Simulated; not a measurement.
# HfPt3O, r2SCAN: a self-consistent calculation at fixed positions

Program: an electronic-structure code (development build), plane waves with its own PAW datasets. The cell is a crystal's, with a point defect. It was generated, and needn't be a real material.

## Input

Lengths are in Å, energies in eV and positions fractional. Keys for the starting density, mixing and convergence are left out.

```yaml
crystal:
  lattice:
    - [4.637865, -0.086689, -0.090608]
    - [-0.086689, 4.072521, -0.043802]
    - [-0.090608, -0.043802, 4.221876]
  atoms:
    - { symbol: Hf, position: [0.012368, 0.011569, 0.027727] }
    - { symbol: Pt, position: [0.96852, 0.501403, 0.469311] }
    - { symbol: Pt, position: [0.519652, 0.96173, 0.516532] }
    - { symbol: Pt, position: [0.560282, 0.491424, 0.005696] }
    - { symbol: O, position: [0.530252, 0.520346, 0.41024] }
kpoints:
  mp_grid: { grid: [4, 5, 4], shift: [0.5, 0.5, 0.5] }
magnetization:
  spin_polarized: false
scf:
  occupations: { method: fermi_dirac }
  lower_state_search: "off"
hamiltonian:
  pseudopotentials: { kind: paw }
  xc: r2scan
basis:
  ecutwfc: 500
```

## Result

- Free energy: -53907.7309 eV per cell, -10781.5462 eV per atom (its zero depends on the PAW datasets)
- Energy extrapolated to zero smearing: -53907.6882 eV per cell
- Valence electrons: 86
- k-points at the start of the run: 40
- Spin: not polarised

Electrons near each atom are the smooth valence density's integral over a sphere (radii in Å: Hf 1.40, Pt 1.40, O 0.95). The spheres may overlap, only waves up to 11 Å⁻¹ are summed, and the values aren't ionic charges.

| Atom | Electrons |
|---|---|
| Hf 1 | 23.71 |
| Pt 2 | 17.15 |
| Pt 3 | 17.31 |
| Pt 4 | 17.65 |
| O 5 | 6.04 |

Long-wave Fourier components of the smooth valence density, as its integral over the cell times exp(-iG·r), in electrons:

| h k l | d, Å | Re | Im |
|---|---|---|---|
| 1 0 0 | 4.632 | 2.79 | 9.19 |
| 0 0 1 | 4.218 | 2.62 | -7.94 |
| 0 1 0 | 4.069 | 1.52 | 1.71 |
| 1 0 -1 | 3.186 | 10.2 | 2.45 |
| 1 -1 0 | 3.121 | 10.6 | -3.27 |
| 1 0 1 | 3.056 | 11.3 | -4.96 |
| 1 1 0 | 2.997 | 9.85 | -10.6 |
| 0 1 -1 | 2.962 | 9.98 | -7.74 |
| 0 1 1 | 2.897 | 9.40 | -2.04 |
| 1 -1 -1 | 2.522 | 38.0 | -0.91 |
| 1 -1 1 | 2.496 | 35.5 | -9.13 |
| 1 1 -1 | 2.495 | 38.7 | 2.68 |
| 1 1 1 | 2.395 | 34.4 | -5.27 |
| 2 0 0 | 2.316 | 38.3 | -7.77 |

This state isn't known to be the ground state.
